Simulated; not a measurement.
# O16Be12Sr4, a composed functional: a self-consistent calculation at fixed positions

Program: an electronic-structure code (development build), plane waves with its own PAW datasets. The cell is a slab in vacuum. It was generated, and needn't be a real material.

## Input

Lengths are in Å, energies in eV and positions fractional. Keys for the starting density, mixing and convergence are left out.

```yaml
crystal:
  lattice:
    - [7.707145, 0.0, 0.0]
    - [0.011807, 9.010494, 0.0]
    - [0.0, 0.0, 20.13447028]
  atoms:
    - { symbol: O, position: [0.995206, 0.761895, 0.46208529] }
    - { symbol: O, position: [0.497629, 0.760651, 0.57343199] }
    - { symbol: O, position: [0.66955, 0.265514, 0.45992909] }
    - { symbol: O, position: [0.170179, 0.254991, 0.57511285] }
    - { symbol: Be, position: [0.336193, 0.008751, 0.46409558] }
    - { symbol: Be, position: [0.830145, 0.007526, 0.57044508] }
    - { symbol: Be, position: [0.328606, 0.496874, 0.46118261] }
    - { symbol: Be, position: [0.829759, 0.505347, 0.57061239] }
    - { symbol: O, position: [0.164065, 0.003226, 0.42632548] }
    - { symbol: O, position: [0.65843, 0.013718, 0.53955083] }
    - { symbol: O, position: [0.830591, 0.503277, 0.42401495] }
    - { symbol: O, position: [0.333753, 0.501625, 0.54003005] }
    - { symbol: O, position: [0.493682, 0.002466, 0.42494811] }
    - { symbol: O, position: [0.007336, 0.007948, 0.53427998] }
    - { symbol: O, position: [0.161316, 0.516137, 0.42363105] }
    - { symbol: O, position: [0.659275, 0.507637, 0.53776556] }
    - { symbol: O, position: [0.827989, 0.002949, 0.42571721] }
    - { symbol: O, position: [0.334029, 0.014606, 0.53410424] }
    - { symbol: O, position: [0.492042, 0.492301, 0.42216159] }
    - { symbol: O, position: [0.008901, 0.517475, 0.53744197] }
    - { symbol: Sr, position: [0.656694, 0.751322, 0.46332908] }
    - { symbol: Sr, position: [0.166261, 0.758564, 0.57260906] }
    - { symbol: Sr, position: [0.006101, 0.258551, 0.45742531] }
    - { symbol: Sr, position: [0.493418, 0.268313, 0.57503762] }
    - { symbol: Be, position: [0.666577, 0.4296, 0.46481086] }
    - { symbol: Be, position: [0.162889, 0.438878, 0.57409797] }
    - { symbol: Be, position: [0.665431, 0.073167, 0.45669318] }
    - { symbol: Be, position: [0.169073, 0.07312, 0.57643899] }
    - { symbol: Be, position: [0.008507, 0.926714, 0.46378496] }
    - { symbol: Be, position: [0.494975, 0.943049, 0.57783841] }
    - { symbol: Be, position: [0.005291, 0.573612, 0.46567204] }
    - { symbol: Be, position: [0.486042, 0.580914, 0.57568221] }
kpoints:
  mp_grid: { grid: [3, 2, 1], shift: [0.5, 0.5, 0.0] }
magnetization:
  spin_polarized: false
scf:
  occupations: { method: fermi_dirac, width: 0.0863 }
  lower_state_search: "off"
hamiltonian:
  pseudopotentials: { kind: paw }
  xc: { exchange: rpbe, correlation: pbe }
efield:
  axis: 3
  dipole_correction: true
basis:
  ecutwfc: 420
```

## Result

- Free energy: -24457.9886 eV per cell, -764.3121 eV per atom (its zero depends on the PAW datasets)
- Energy extrapolated to zero smearing: -24457.7930 eV per cell
- Valence electrons: 160
- k-points at the start of the run: 3
- Spin: not polarised

Electrons near each atom are the smooth valence density's integral over a sphere (radii in Å: O 0.95, Be 1.31, Sr 1.40). The spheres may overlap, only waves up to 11 Å⁻¹ are summed, and the values aren't ionic charges.

| Atom | Electrons |
|---|---|
| O 1 | 5.76 |
| O 2 | 5.76 |
| O 3 | 5.74 |
| O 4 | 5.74 |
| Be 5 | 5.96 |
| Be 6 | 3.87 |
| Be 7 | 5.03 |
| Be 8 | 3.88 |
| O 9 | 5.72 |
| O 10 | 5.87 |
| O 11 | 5.64 |
| O 12 | 5.92 |
| O 13 | 5.76 |
| O 14 | 5.87 |
| O 15 | 5.74 |
| O 16 | 5.90 |
| O 17 | 5.68 |
| O 18 | 5.94 |
| O 19 | 5.68 |
| O 20 | 5.94 |
| Sr 21 | 8.05 |
| Sr 22 | 8.09 |
| Sr 23 | 8.04 |
| Sr 24 | 8.09 |
| Be 25 | 5.03 |
| Be 26 | 4.05 |
| Be 27 | 4.42 |
| Be 28 | 3.80 |
| Be 29 | 5.25 |
| Be 30 | 3.68 |
| Be 31 | 4.87 |
| Be 32 | 3.94 |

Long-wave Fourier components of the smooth valence density, as its integral over the cell times exp(-iG·r), in electrons:

| h k l | d, Å | Re | Im |
|---|---|---|---|
| 0 0 1 | 20.134 | -147 | 0.33 |
| 0 0 2 | 10.067 | 112 | 0.13 |
| 0 1 0 | 9.011 | -0.75 | -0.23 |
| 0 1 1 | 8.225 | 0.40 | 0.04 |
| 0 1 -1 | 8.225 | 0.67 | 0.08 |
| 1 0 0 | 7.707 | -0.97 | -2.19 |
| 1 0 1 | 7.198 | 8.83 | -4.07 |
| 1 0 -1 | 7.198 | -8.22 | 6.30 |
| 0 1 2 | 6.714 | 0.33 | 0.55 |
| 0 1 -2 | 6.714 | -0.26 | 0.22 |
| 0 0 3 | 6.712 | -64.9 | -0.90 |
| 1 0 2 | 6.120 | -13.8 | 11.0 |
| 1 0 -2 | 6.120 | 16.6 | -7.54 |
| 1 1 0 | 5.861 | 0.33 | 0.60 |

This state isn't known to be the ground state.
